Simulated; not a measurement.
# Lu3Br9, a composed functional: a self-consistent calculation at fixed positions

Program: an electronic-structure code (development build), plane waves with its own PAW datasets. The cell is a known structure type with other elements put in, at an estimated volume. It was generated, and needn't be a real material.

## Input

Lengths are in Å, energies in eV and positions fractional. Keys for the starting density, mixing and convergence are left out.

```yaml
crystal:
  lattice:
    - [7.061856, 0.0, 0.0]
    - [0.0, 7.061856, 0.0]
    - [0.0, 0.0, 7.061856]
  atoms:
    - { symbol: Lu, position: [0.5, 0.5, 0.0] }
    - { symbol: Lu, position: [0.0, 0.5, 0.5] }
    - { symbol: Lu, position: [0.5, 0.0, 0.5] }
    - { symbol: Br, position: [0.5, 0.5, 0.5] }
    - { symbol: Br, position: [0.25, 0.25, 0.25] }
    - { symbol: Br, position: [0.75, 0.25, 0.25] }
    - { symbol: Br, position: [0.75, 0.75, 0.25] }
    - { symbol: Br, position: [0.25, 0.75, 0.25] }
    - { symbol: Br, position: [0.25, 0.75, 0.75] }
    - { symbol: Br, position: [0.75, 0.75, 0.75] }
    - { symbol: Br, position: [0.75, 0.25, 0.75] }
    - { symbol: Br, position: [0.25, 0.25, 0.75] }
kpoints:
  mp_grid: { grid: [3, 3, 3], shift: [0.0, 0.0, 0.0] }
magnetization:
  spin_polarized: false
scf:
  occupations: { method: fermi_dirac }
  lower_state_search: "off"
hamiltonian:
  pseudopotentials: { kind: paw }
  xc: { exchange: r2scan, correlation: pbe }
basis:
  ecutwfc: 500
```

## Result

- Free energy: -69374.5864 eV per cell, -5781.2155 eV per atom (its zero depends on the PAW datasets)
- Energy extrapolated to zero smearing: -69374.5862 eV per cell
- Valence electrons: 138
- k-points at the start of the run: 4
- Spin: not polarised

Electrons near each atom are the smooth valence density's integral over a sphere (radii in Å: Lu 1.40, Br 1.40). The spheres may overlap, only waves up to 11 Å⁻¹ are summed, and the values aren't ionic charges.

| Atom | Electrons |
|---|---|
| Lu 1 | 22.46 |
| Lu 2 | 22.46 |
| Lu 3 | 22.46 |
| Br 4 | 6.30 |
| Br 5 | 6.17 |
| Br 6 | 6.17 |
| Br 7 | 6.17 |
| Br 8 | 6.17 |
| Br 9 | 6.17 |
| Br 10 | 6.17 |
| Br 11 | 6.17 |
| Br 12 | 6.17 |

Long-wave Fourier components of the smooth valence density, as its integral over the cell times exp(-iG·r), in electrons:

| h k l | d, Å | Re | Im |
|---|---|---|---|
| 0 0 1 | 7.062 | -28.7 | 0.00 |
| 0 1 0 | 7.062 | -28.7 | 0.00 |
| 1 0 0 | 7.062 | -28.7 | 0.00 |
| 0 1 1 | 4.994 | -15.4 | 0.00 |
| 0 1 -1 | 4.994 | -15.4 | 0.00 |
| 1 0 1 | 4.994 | -15.4 | 0.00 |
| 1 0 -1 | 4.994 | -15.4 | 0.00 |
| 1 1 0 | 4.994 | -15.4 | 0.00 |
| 1 -1 0 | 4.994 | -15.4 | 0.00 |
| 1 1 1 | 4.077 | 54.5 | 0.00 |
| 1 1 -1 | 4.077 | 54.5 | 0.00 |
| 1 -1 1 | 4.077 | 54.5 | 0.00 |
| 1 -1 -1 | 4.077 | 54.5 | 0.00 |
| 0 0 2 | 3.531 | 29.4 | 0.00 |

This state isn't known to be the ground state.
